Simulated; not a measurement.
# PrKC2, r2SCAN with spin-orbit coupling: a self-consistent calculation at fixed positions

Program: an electronic-structure code (development build), plane waves with its own PAW datasets. The cell is a known structure type with other elements put in, then strained and with its atoms displaced. It was generated, and needn't be a real material.

## Input

Lengths are in Å, energies in eV and positions fractional. Keys for the starting density, mixing and convergence are left out.

```yaml
crystal:
  lattice:
    - [3.845607, 0.029954, -0.09525]
    - [-1.896863, 3.316844, 0.079856]
    - [-0.185793, -2.155374, 6.95078]
  atoms:
    - { symbol: Pr, position: [0.978648, 0.99427, 0.977956], spin: 2, spin_axis: [-0.02552, -0.29608, 0.95482] }
    - { symbol: K, position: [0.47081, 0.985156, 0.498543] }
    - { symbol: C, position: [0.277279, 0.546366, 0.79237] }
    - { symbol: C, position: [0.743583, 0.524386, 0.213609] }
kpoints:
  mp_grid: { grid: [6, 6, 3], shift: [0.5, 0.5, 0.5] }
magnetization:
  noncollinear: true
  spin_orbit: true
scf:
  occupations: { method: fermi_dirac }
hamiltonian:
  pseudopotentials: { kind: paw_fr }
  xc: r2scan
basis:
  ecutwfc: 500
```

## Result

- Free energy: -8973.9502 eV per cell, -2243.4876 eV per atom (its zero depends on the PAW datasets)
- Energy extrapolated to zero smearing: -8973.8930 eV per cell
- Valence electrons: 30
- k-points at the start of the run: 108
- Spin: spinor wavefunctions
- Total spin moment of the cell: about (-0.1, -0.8, 2.5) μB

Electrons near each atom are the smooth valence density's integral over a sphere (radii in Å: Pr 1.40, K 1.40, C 1.06). The spheres may overlap, only waves up to 11 Å⁻¹ are summed, and the values aren't ionic charges. The spin moments are the program's own, under a smooth weight round each atom that overlaps its neighbours', so an atom can show some of a neighbour's spin and they needn't add up to the total.

| Atom | Electrons | Spin moment (x, y, z), μB |
|---|---|---|
| Pr 1 | 10.42 | -0.04, -0.52, 1.68 |
| K 2 | 7.87 | 0.00, 0.00, 0.01 |
| C 3 | 3.41 | 0.02, 0.22, -0.71 |
| C 4 | 3.28 | -0.03, -0.38, 1.24 |

Long-wave Fourier components of the smooth valence density, as its integral over the cell times exp(-iG·r), in electrons:

| h k l | d, Å | Re | Im |
|---|---|---|---|
| 0 0 1 | 6.965 | 4.71 | 1.46 |
| 0 0 2 | 3.482 | 7.26 | 2.22 |
| 1 0 0 | 3.292 | 0.23 | -0.18 |
| 1 -1 0 | 3.291 | 0.98 | 0.26 |
| 0 1 -1 | 3.280 | -0.15 | -0.80 |
| 1 0 -1 | 3.223 | 6.42 | 1.15 |
| 0 1 0 | 3.192 | 6.50 | 1.86 |
| 1 -1 1 | 3.105 | 6.27 | 1.30 |
| 1 -1 -1 | 2.861 | 14.2 | 0.94 |
| 0 1 -2 | 2.784 | 13.4 | -1.54 |
| 1 0 1 | 2.780 | 13.5 | 1.85 |
| 1 0 -2 | 2.658 | -1.30 | -1.37 |
| 0 1 1 | 2.630 | -1.09 | 0.61 |
| 1 -1 2 | 2.529 | -2.14 | 0.84 |

This state isn't known to be the ground state. An open f shell has many self-consistent states, and a run often ends in a higher one.
